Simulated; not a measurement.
# Bi3Sc2, PBE: a self-consistent calculation at fixed positions

Program: an electronic-structure code (development build), plane waves with its own PAW datasets. The cell is a known structure type with other elements put in, then strained and with its atoms displaced. It was generated, and needn't be a real material.

## Input

Lengths are in Å, energies in eV and positions fractional. Keys for the starting density, mixing and convergence are left out.

```yaml
crystal:
  lattice:
    - [-2.260371, 3.762426, 4.759995]
    - [4.562732, 0.015588, 0.007794]
    - [2.286215, 3.723988, -4.716755]
  atoms:
    - { symbol: Bi, position: [0.999734, 0.00734, 0.99877] }
    - { symbol: Bi, position: [0.711348, 0.507685, 0.660454] }
    - { symbol: Bi, position: [0.310525, 0.504494, 0.305251] }
    - { symbol: Sc, position: [0.757465, 0.216202, 0.260725] }
    - { symbol: Sc, position: [0.273538, 0.83204, 0.718696] }
kpoints:
  mp_grid: { grid: [3, 5, 3], shift: [0.0, 0.5, 0.5] }
magnetization:
  spin_polarized: false
scf:
  occupations: { method: gaussian, width: 0.0198 }
  lower_state_search: "off"
hamiltonian:
  pseudopotentials: { kind: paw }
  xc: pbe
basis:
  ecutwfc: 420
```

## Result

- Free energy: -41461.3922 eV per cell, -8292.2784 eV per atom (its zero depends on the PAW datasets)
- Energy extrapolated to zero smearing: -41461.3916 eV per cell
- Valence electrons: 67
- k-points at the start of the run: 23
- Spin: not polarised

Electrons near each atom are the smooth valence density's integral over a sphere (radii in Å: Bi 1.40, Sc 1.40). The spheres may overlap, only waves up to 11 Å⁻¹ are summed, and the values aren't ionic charges.

| Atom | Electrons |
|---|---|
| Bi 1 | 12.84 |
| Bi 2 | 12.91 |
| Bi 3 | 12.91 |
| Sc 4 | 9.26 |
| Sc 5 | 9.24 |

Long-wave Fourier components of the smooth valence density, as its integral over the cell times exp(-iG·r), in electrons:

| h k l | d, Å | Re | Im |
|---|---|---|---|
| 1 0 0 | 5.909 | 3.95 | 0.65 |
| 0 0 1 | 5.844 | -0.83 | -1.24 |
| 1 0 -1 | 4.742 | 17.1 | -1.33 |
| 0 1 0 | 4.117 | -4.88 | -0.55 |
| 1 -1 -1 | 4.106 | -12.9 | 3.27 |
| 0 1 1 | 3.908 | 4.03 | 1.51 |
| 1 -1 0 | 3.884 | 2.05 | -0.50 |
| 1 0 1 | 3.743 | 10.3 | -0.95 |
| 1 1 0 | 3.029 | 23.8 | -3.70 |
| 2 -1 -1 | 3.009 | 22.9 | -1.58 |
| 1 -1 -2 | 3.003 | 28.7 | -2.81 |
| 0 1 -1 | 3.000 | 25.5 | -3.80 |
| 2 0 0 | 2.954 | -16.7 | 4.14 |
| 2 0 -1 | 2.924 | 7.75 | -0.11 |

This state isn't known to be the ground state.
